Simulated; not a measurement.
# Al4, PBE: a self-consistent calculation at fixed positions

Program: an electronic-structure code (development build), plane waves with its own PAW datasets. The cell is strained, with displaced atoms. It was generated, and needn't be a real material.

## Input

Lengths are in Å, energies in eV and positions fractional. Keys for the starting density, mixing and convergence are left out.

```yaml
crystal:
  lattice:
    - [-4.046491, -0.025904, 0.053253]
    - [-0.053253, -0.004819, 4.051778]
    - [2.022523, 4.069485, 1.994444]
  atoms:
    - { symbol: Al, position: [0.981083, 0.971883, 0.022931] }
    - { symbol: Al, position: [0.516174, 0.502353, 0.015163] }
    - { symbol: Al, position: [0.778435, 0.798009, 0.489362] }
    - { symbol: Al, position: [0.293432, 0.261356, 0.482584] }
kpoints:
  mp_grid: { grid: [5, 5, 5], shift: [0.5, 0.5, 0.5] }
magnetization:
  spin_polarized: false
scf:
  occupations: { method: fermi_dirac }
  lower_state_search: "off"
hamiltonian:
  pseudopotentials: { kind: paw }
  xc: pbe
basis:
  ecutwfc: 420
```

## Result

- Free energy: -2149.6896 eV per cell, -537.4224 eV per atom (its zero depends on the PAW datasets)
- Energy extrapolated to zero smearing: -2149.6601 eV per cell
- Valence electrons: 12
- k-points at the start of the run: 63
- Spin: not polarised

Electrons near each atom are the smooth valence density's integral over a sphere (radii in Å: Al 1.40). The spheres may overlap, only waves up to 11 Å⁻¹ are summed, and the values aren't ionic charges.

| Atom | Electrons |
|---|---|
| Al 1 | 2.18 |
| Al 2 | 2.15 |
| Al 3 | 2.16 |
| Al 4 | 2.16 |

Long-wave Fourier components of the smooth valence density, as its integral over the cell times exp(-iG·r), in electrons:

| h k l | d, Å | Re | Im |
|---|---|---|---|
| 0 0 1 | 4.059 | -0.01 | -0.54 |
| 1 0 -1 | 3.639 | 0.10 | 0.23 |
| 0 1 0 | 3.628 | 0.23 | 0.15 |
| 0 1 1 | 3.621 | -0.28 | 0.18 |
| 1 0 0 | 3.602 | -0.10 | 0.25 |
| 1 1 0 | 2.901 | 0.06 | 0.51 |
| 1 -1 -1 | 2.825 | 0.03 | 0.15 |
| 1 1 -1 | 2.372 | 0.07 | -0.02 |
| 1 1 1 | 2.348 | 0.07 | -0.02 |
| 1 -1 -2 | 2.327 | -0.03 | 0.00 |
| 1 -1 0 | 2.311 | -0.05 | 0.00 |
| 0 0 2 | 2.029 | -0.59 | 0.02 |
| 0 2 1 | 2.025 | -0.56 | 0.07 |
| 2 0 -1 | 2.023 | -0.56 | 0.12 |

This state isn't known to be the ground state.
